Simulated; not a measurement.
# SbRhMn, a composed functional: a self-consistent calculation at fixed positions

Program: an electronic-structure code (development build), plane waves with its own PAW datasets. The cell is strained, with displaced atoms. It was generated, and needn't be a real material.

## Input

Lengths are in Å, energies in eV and positions fractional. Keys for the starting density, mixing and convergence are left out.

```yaml
crystal:
  lattice:
    - [-0.108049, 3.274626, 3.074165]
    - [3.015744, -0.02785, 2.993966]
    - [2.992526, 3.171208, -0.004632]
  atoms:
    - { symbol: Sb, position: [0.040888, 0.056226, 0.912932], spin: 0.0 }
    - { symbol: Rh, position: [0.321561, 0.233045, 0.225861], spin: 1.0 }
    - { symbol: Mn, position: [0.515993, 0.464797, 0.503363], spin: -4.5 }
kpoints:
  mp_grid: { grid: [5, 5, 5], shift: [0, 0, 0] }
magnetization:
  spin_polarized: true
scf:
  occupations: { method: gaussian, width: 0.1135 }
hamiltonian:
  pseudopotentials: { kind: paw }
  xc:
    exchange: hjs_pbesol
    correlation: pbesol
    exx: { coeff: 0.282, omega: 0.188 }
basis:
  ecutwfc: 420
```

## Result

- Free energy: -16675.4913 eV per cell, -5558.4971 eV per atom (its zero depends on the PAW datasets)
- Energy extrapolated to zero smearing: -16675.4875 eV per cell
- Valence electrons: 47
- k-points at the start of the run: 63
- Spin: collinear
- Total spin moment of the cell: about -4.2 μB

Electrons near each atom are the smooth valence density's integral over a sphere (radii in Å: Sb 1.40, Rh 1.40, Mn 1.40). The spheres may overlap, only waves up to 11 Å⁻¹ are summed, and the values aren't ionic charges. The spin moments are the program's own, from other spheres that don't overlap.

| Atom | Electrons | Spin moment, μB |
|---|---|---|
| Sb 1 | 13.25 | 0.07 |
| Rh 2 | 16.57 | 0.04 |
| Mn 3 | 14.11 | -4.21 |

Long-wave Fourier components of the smooth valence density, as its integral over the cell times exp(-iG·r), in electrons:

| h k l | d, Å | Re | Im |
|---|---|---|---|
| 1 0 0 | 3.699 | -6.93 | -12.7 |
| 0 1 0 | 3.572 | -0.25 | -18.2 |
| 0 0 1 | 3.544 | -0.90 | -6.57 |
| 1 1 1 | 3.531 | 1.13 | 10.1 |
| 1 0 1 | 3.234 | 8.73 | 4.76 |
| 0 1 1 | 3.055 | 8.43 | 1.01 |
| 1 1 0 | 3.035 | 7.34 | -0.17 |
| 1 -1 0 | 2.268 | 21.6 | -6.22 |
| 2 1 1 | 2.239 | 20.9 | -6.75 |
| 0 1 -1 | 2.188 | 19.5 | -3.44 |
| 1 0 -1 | 2.183 | 18.8 | -9.51 |
| 1 1 2 | 2.177 | 21.3 | 3.31 |
| 1 2 1 | 2.125 | 20.6 | -0.65 |
| 2 0 1 | 1.970 | 2.89 | 6.51 |

This state isn't known to be the ground state.
